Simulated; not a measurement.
# Ga3Y, a composed functional: a self-consistent calculation at fixed positions

Program: an electronic-structure code (development build), plane waves with its own PAW datasets. The cell is a known structure type with other elements put in, at an estimated volume. It was generated, and needn't be a real material.

## Input

Lengths are in Å, energies in eV and positions fractional. Keys for the starting density, mixing and convergence are left out.

```yaml
crystal:
  lattice:
    - [4.265247, 0.0, 0.0]
    - [0.0, 4.265247, 0.0]
    - [0.0, 0.0, 4.265247]
  atoms:
    - { symbol: Ga, position: [0.0, 0.5, 0.5] }
    - { symbol: Ga, position: [0.5, 0.0, 0.5] }
    - { symbol: Ga, position: [0.5, 0.5, 0.0] }
    - { symbol: "Y", position: [0.0, 0.0, 0.0] }
kpoints:
  mp_grid: { grid: [3, 3, 3], shift: [0, 0, 0] }
magnetization:
  spin_polarized: false
scf:
  occupations: { method: fermi_dirac }
hamiltonian:
  pseudopotentials: { kind: paw }
  xc:
    exchange: pbe
    correlation: pbe
    exx: { coeff: 0.228, omega: 0.13 }
basis:
  ecutwfc: 420
```

## Result

The hybrid ran on the mesh above. Its free energy and density were then corrected to a 4×4×4 mesh, by adding the change that a PBE run showed between the two meshes.

- Free energy: -15203.3898 eV per cell, -3800.8474 eV per atom (its zero depends on the PAW datasets)
- Valence electrons: 50
- k-points at the start of the run: 4
- Spin: not polarised

Electrons near each atom are the smooth valence density's integral over a sphere (radii in Å: Ga 1.40, Y 1.40). The spheres may overlap, only waves up to 11 Å⁻¹ are summed, and the values aren't ionic charges.

| Atom | Electrons |
|---|---|
| Ga 1 | 11.89 |
| Ga 2 | 11.89 |
| Ga 3 | 11.89 |
| Y 4 | 8.89 |

Long-wave Fourier components of the smooth valence density, as its integral over the cell times exp(-iG·r), in electrons:

| h k l | d, Å | Re | Im |
|---|---|---|---|
| 0 0 1 | 4.265 | -3.30 | 0.00 |
| 0 1 0 | 4.265 | -3.30 | 0.00 |
| 1 0 0 | 4.265 | -3.30 | 0.00 |
| 0 1 1 | 3.016 | -3.89 | 0.00 |
| 0 1 -1 | 3.016 | -3.89 | 0.00 |
| 1 0 1 | 3.016 | -3.89 | 0.00 |
| 1 0 -1 | 3.016 | -3.89 | 0.00 |
| 1 1 0 | 3.016 | -3.89 | 0.00 |
| 1 -1 0 | 3.016 | -3.89 | 0.00 |
| 1 1 1 | 2.462 | 28.1 | 0.00 |
| 1 1 -1 | 2.462 | 28.1 | 0.00 |
| 1 -1 1 | 2.462 | 28.1 | 0.00 |
| 1 -1 -1 | 2.462 | 28.1 | 0.00 |
| 0 0 2 | 2.133 | 24.9 | 0.00 |

This state isn't known to be the ground state.
